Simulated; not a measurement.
# Ti4O6, r2SCAN: a self-consistent calculation at fixed positions

Program: an electronic-structure code (development build), plane waves with its own PAW datasets. The cell is strained, with displaced atoms. It was generated, and needn't be a real material.

## Input

Lengths are in Å, energies in eV and positions fractional. Keys for the starting density, mixing and convergence are left out.

```yaml
crystal:
  lattice:
    - [5.39379725, 0.0112637, -0.18052911]
    - [2.9605121, 4.47742206, -0.14508206]
    - [2.81307073, 1.54406039, 4.06232723]
  atoms:
    - { symbol: Ti, position: [0.0940015, 0.09875559, 0.1061165] }
    - { symbol: Ti, position: [0.39940042, 0.40456477, 0.4010685] }
    - { symbol: Ti, position: [0.89923001, 0.90220158, 0.89346351] }
    - { symbol: Ti, position: [0.60365125, 0.59321908, 0.60341645] }
    - { symbol: O, position: [0.69868384, 0.80117543, 0.25031057] }
    - { symbol: O, position: [0.25683591, 0.70406967, 0.79071082] }
    - { symbol: O, position: [0.80017001, 0.25429201, 0.70552606] }
    - { symbol: O, position: [0.29123006, 0.20823353, 0.73934974] }
    - { symbol: O, position: [0.75335231, 0.29583263, 0.20464555] }
    - { symbol: O, position: [0.19813568, 0.75331195, 0.29902773] }
kpoints:
  mp_grid: { grid: [4, 4, 4], shift: [0.5, 0.0, 0.0] }
magnetization:
  spin_polarized: false
scf:
  occupations: { method: fermi_dirac }
  lower_state_search: "off"
hamiltonian:
  pseudopotentials: { kind: paw }
  xc: r2scan
total_charge: -2
basis:
  ecutwfc: 500
```

## Result

- Free energy: -13381.5859 eV per cell, -1338.1586 eV per atom (its zero depends on the PAW datasets)
- Energy extrapolated to zero smearing: -13381.4972 eV per cell
- Valence electrons: 86
- k-points at the start of the run: 32
- Spin: not polarised

Electrons near each atom are the smooth valence density's integral over a sphere (radii in Å: Ti 1.40, O 0.95). The spheres may overlap, only waves up to 11 Å⁻¹ are summed, and the values aren't ionic charges.

| Atom | Electrons |
|---|---|
| Ti 1 | 16.09 |
| Ti 2 | 16.21 |
| Ti 3 | 15.78 |
| Ti 4 | 16.33 |
| O 5 | 6.42 |
| O 6 | 6.47 |
| O 7 | 6.63 |
| O 8 | 6.48 |
| O 9 | 6.52 |
| O 10 | 6.59 |

Long-wave Fourier components of the smooth valence density, as its integral over the cell times exp(-iG·r), in electrons:

| h k l | d, Å | Re | Im |
|---|---|---|---|
| 1 1 1 | 4.402 | 0.15 | -0.21 |
| 1 0 0 | 4.260 | 0.50 | 0.37 |
| 0 1 0 | 4.209 | -0.27 | -0.22 |
| 0 0 1 | 4.170 | -0.96 | 0.29 |
| 1 1 0 | 3.822 | 20.7 | -0.43 |
| 0 1 1 | 3.640 | 19.4 | -0.54 |
| 1 0 1 | 3.610 | 18.9 | 0.52 |
| 2 1 1 | 2.692 | -29.3 | -0.91 |
| 1 2 1 | 2.679 | -28.9 | -0.46 |
| 1 0 -1 | 2.595 | 17.8 | 0.84 |
| 1 1 2 | 2.584 | -28.9 | 1.03 |
| 0 1 -1 | 2.561 | 17.7 | 0.68 |
| 1 -1 0 | 2.543 | 17.7 | 0.56 |
| 2 2 1 | 2.340 | 0.23 | -0.71 |

This state isn't known to be the ground state.
